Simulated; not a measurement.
# Lu2B2O6, a composed functional: a self-consistent calculation at fixed positions

Program: an electronic-structure code (development build), plane waves with its own PAW datasets. The cell is a known structure type with other elements put in, then strained and with its atoms displaced. It was generated, and needn't be a real material.

## Input

Lengths are in Å, energies in eV and positions fractional. Keys for the starting density, mixing and convergence are left out.

```yaml
crystal:
  lattice:
    - [2.348088, 4.397442, 0.141208]
    - [-2.65459, 4.574401, 0.204378]
    - [0.0324, -2.77025, 5.458245]
  atoms:
    - { symbol: Lu, position: [0.005802, 0.996966, 0.003471] }
    - { symbol: Lu, position: [0.477766, 0.509944, 0.489157] }
    - { symbol: B, position: [0.229567, 0.26502, 0.73376] }
    - { symbol: B, position: [0.78708, 0.744318, 0.254309] }
    - { symbol: O, position: [0.506022, 0.232179, 0.711634] }
    - { symbol: O, position: [0.986647, 0.523621, 0.798197] }
    - { symbol: O, position: [0.245562, 0.006166, 0.733806] }
    - { symbol: O, position: [0.481272, 0.724427, 0.247831] }
    - { symbol: O, position: [0.024024, 0.455628, 0.228495] }
    - { symbol: O, position: [0.738347, 0.040403, 0.239357] }
kpoints:
  mp_grid: { grid: [4, 4, 3], shift: [0.5, 0.0, 0.0] }
magnetization:
  spin_polarized: false
scf:
  occupations: { method: fermi_dirac }
  lower_state_search: "off"
hamiltonian:
  pseudopotentials: { kind: paw }
  xc:
    exchange: { pbe: { weight: 1.0, kappa: 0.457, mu: 0.1191 } }
    correlation: pbesol
basis:
  ecutwfc: 420
```

## Result

- Free energy: -32873.9595 eV per cell, -3287.3959 eV per atom (its zero depends on the PAW datasets)
- Energy extrapolated to zero smearing: -32873.9595 eV per cell
- Valence electrons: 92
- k-points at the start of the run: 24
- Spin: not polarised

Electrons near each atom are the smooth valence density's integral over a sphere (radii in Å: Lu 1.40, B 1.15, O 0.95). The spheres may overlap, only waves up to 11 Å⁻¹ are summed, and the values aren't ionic charges.

| Atom | Electrons |
|---|---|
| Lu 1 | 22.79 |
| Lu 2 | 22.84 |
| B 3 | 5.99 |
| B 4 | 4.40 |
| O 5 | 5.87 |
| O 6 | 5.87 |
| O 7 | 5.87 |
| O 8 | 5.74 |
| O 9 | 5.85 |
| O 10 | 5.76 |

Long-wave Fourier components of the smooth valence density, as the integral over the cell of the density times exp(-iG·r), in electrons:

| h k l | d, Å | Re | Im |
|---|---|---|---|
| 0 0 1 | 5.560 | 0.74 | -2.22 |
| 0 1 0 | 4.400 | -0.35 | -0.65 |
| 1 1 -1 | 4.235 | -1.51 | 2.27 |
| 1 0 0 | 4.125 | 0.41 | -4.39 |
| 1 1 0 | 4.070 | 27.6 | 1.20 |
| 0 1 -1 | 3.862 | 25.9 | -1.82 |
| 1 0 -1 | 3.750 | 30.4 | 1.69 |
| 0 1 1 | 3.147 | 41.5 | 2.67 |
| 1 0 1 | 3.000 | 46.4 | 3.70 |
| 1 1 -2 | 2.938 | 40.9 | 1.15 |
| 0 0 2 | 2.780 | 6.32 | -0.89 |
| 1 1 1 | 2.777 | -1.80 | -5.62 |
| 1 2 -1 | 2.638 | 23.0 | 1.38 |
| 0 1 -2 | 2.607 | 2.67 | 8.26 |

This state isn't known to be the ground state.
